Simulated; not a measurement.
# S6P2Tl2, r2SCAN with spin-orbit coupling: a self-consistent calculation at fixed positions

Program: an electronic-structure code (development build), plane waves with its own PAW datasets. The cell is strained, with displaced atoms. It was generated, and needn't be a real material.

## Input

Lengths are in Å, energies in eV and positions fractional. Keys for the starting density, mixing and convergence are left out.

```yaml
crystal:
  lattice:
    - [-0.14972, 6.931737, 0.004683]
    - [4.115417, -3.548961, 4.609992]
    - [3.864562, 3.376648, -4.521046]
  atoms:
    - { symbol: S, position: [0.483585, 0.305416, 0.327427] }
    - { symbol: S, position: [0.494437, 0.680978, 0.695972] }
    - { symbol: P, position: [0.328975, 0.34193, 0.646891] }
    - { symbol: P, position: [0.651387, 0.669523, 0.363326] }
    - { symbol: Tl, position: [0.00785, 0.721608, 0.720442] }
    - { symbol: Tl, position: [0.025177, 0.270679, 0.25964] }
    - { symbol: S, position: [0.477534, 0.23181, 0.766763] }
    - { symbol: S, position: [0.985622, 0.213753, 0.777915] }
    - { symbol: S, position: [0.539895, 0.759769, 0.206321] }
    - { symbol: S, position: [0.999599, 0.750234, 0.211988] }
kpoints:
  mp_grid: { grid: [3, 3, 3], shift: [0.0, 0.0, 0.0] }
magnetization:
  noncollinear: true
  spin_orbit: true
scf:
  occupations: { method: gaussian, width: 0.0163 }
hamiltonian:
  pseudopotentials: { kind: paw_fr }
  xc: r2scan
basis:
  ecutwfc: 500
```

## Result

- Free energy: -29805.0716 eV per cell, -2980.5072 eV per atom (its zero depends on the PAW datasets)
- Energy extrapolated to zero smearing: -29805.0716 eV per cell
- Valence electrons: 72
- k-points at the start of the run: 14
- Spin: spinor wavefunctions, with every site's spin moment under 0.01 μB

Electrons near each atom are the smooth valence density's integral over a sphere (radii in Å: S 1.32, P 1.39, Tl 1.40). The spheres may overlap, only waves up to 11 Å⁻¹ are summed, and the values aren't ionic charges.

| Atom | Electrons |
|---|---|
| S 1 | 5.70 |
| S 2 | 5.70 |
| P 3 | 6.05 |
| P 4 | 5.76 |
| Tl 5 | 11.12 |
| Tl 6 | 11.12 |
| S 7 | 5.34 |
| S 8 | 5.56 |
| S 9 | 5.44 |
| S 10 | 5.48 |

Long-wave Fourier components of the smooth valence density, as the integral over the cell of the density times exp(-iG·r), in electrons:

| h k l | d, Å | Re | Im |
|---|---|---|---|
| 0 1 0 | 6.074 | -8.90 | -0.05 |
| 0 0 1 | 5.941 | -7.33 | 0.47 |
| 1 0 0 | 5.525 | 7.92 | -2.09 |
| 1 -1 1 | 5.514 | 7.72 | -0.87 |
| 1 -1 0 | 5.345 | 10.3 | 0.76 |
| 1 0 1 | 5.121 | 7.98 | 0.46 |
| 0 1 -1 | 4.567 | 8.96 | 0.07 |
| 0 1 1 | 3.986 | -1.79 | 0.26 |
| 1 -2 1 | 3.495 | -2.49 | 0.13 |
| 2 -1 1 | 3.463 | 13.0 | -1.66 |
| 1 0 -1 | 3.449 | -0.54 | 0.83 |
| 1 1 0 | 3.436 | -3.84 | 0.60 |
| 1 -1 2 | 3.382 | -1.99 | -0.24 |
| 1 -2 0 | 3.307 | -12.3 | 2.35 |

This state isn't known to be the ground state.
